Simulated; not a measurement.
# LaSb, r2SCAN: a self-consistent calculation at fixed positions

Program: an electronic-structure code (development build), plane waves with its own PAW datasets. The cell is a known structure type with other elements put in, at an estimated volume. It was generated, and needn't be a real material.

## Input

Lengths are in Å, energies in eV and positions fractional. Keys for the starting density, mixing and convergence are left out.

```yaml
crystal:
  lattice:
    - [4.054934, 0.0, 0.0]
    - [0.0, 4.054934, 0.0]
    - [0.0, 0.0, 4.054934]
  atoms:
    - { symbol: La, position: [0.0, 0.0, 0.0] }
    - { symbol: Sb, position: [0.5, 0.5, 0.5] }
kpoints:
  mp_grid: { grid: [5, 5, 5], shift: [0.0, 0.0, 0.0] }
magnetization:
  spin_polarized: false
scf:
  occupations: { method: gaussian, width: 0.0233 }
  lower_state_search: "off"
hamiltonian:
  pseudopotentials: { kind: paw }
  xc: r2scan
basis:
  ecutwfc: 500
```

## Result

- Free energy: -12766.1574 eV per cell, -6383.0787 eV per atom (its zero depends on the PAW datasets)
- Energy extrapolated to zero smearing: -12766.1568 eV per cell
- Valence electrons: 26
- k-points at the start of the run: 10
- Spin: not polarised

Electrons near each atom are the smooth valence density's integral over a sphere (radii in Å: La 1.40, Sb 1.40). The spheres may overlap, only waves up to 11 Å⁻¹ are summed, and the values aren't ionic charges.

| Atom | Electrons |
|---|---|
| La 1 | 8.11 |
| Sb 2 | 13.19 |

Long-wave Fourier components of the smooth valence density, as the integral over the cell of the density times exp(-iG·r), in electrons:

| h k l | d, Å | Re | Im |
|---|---|---|---|
| 0 0 1 | 4.055 | -5.17 | 0.00 |
| 0 1 0 | 4.055 | -5.17 | 0.00 |
| 1 0 0 | 4.055 | -5.17 | 0.00 |
| 0 1 1 | 2.867 | 12.2 | 0.00 |
| 0 1 -1 | 2.867 | 12.2 | 0.00 |
| 1 0 1 | 2.867 | 12.2 | 0.00 |
| 1 0 -1 | 2.867 | 12.2 | 0.00 |
| 1 1 0 | 2.867 | 12.2 | 0.00 |
| 1 -1 0 | 2.867 | 12.2 | 0.00 |
| 1 1 1 | 2.341 | -4.43 | 0.00 |
| 1 1 -1 | 2.341 | -4.43 | 0.00 |
| 1 -1 1 | 2.341 | -4.43 | 0.00 |
| 1 -1 -1 | 2.341 | -4.43 | 0.00 |
| 0 0 2 | 2.027 | 7.28 | 0.00 |

This state isn't known to be the ground state.
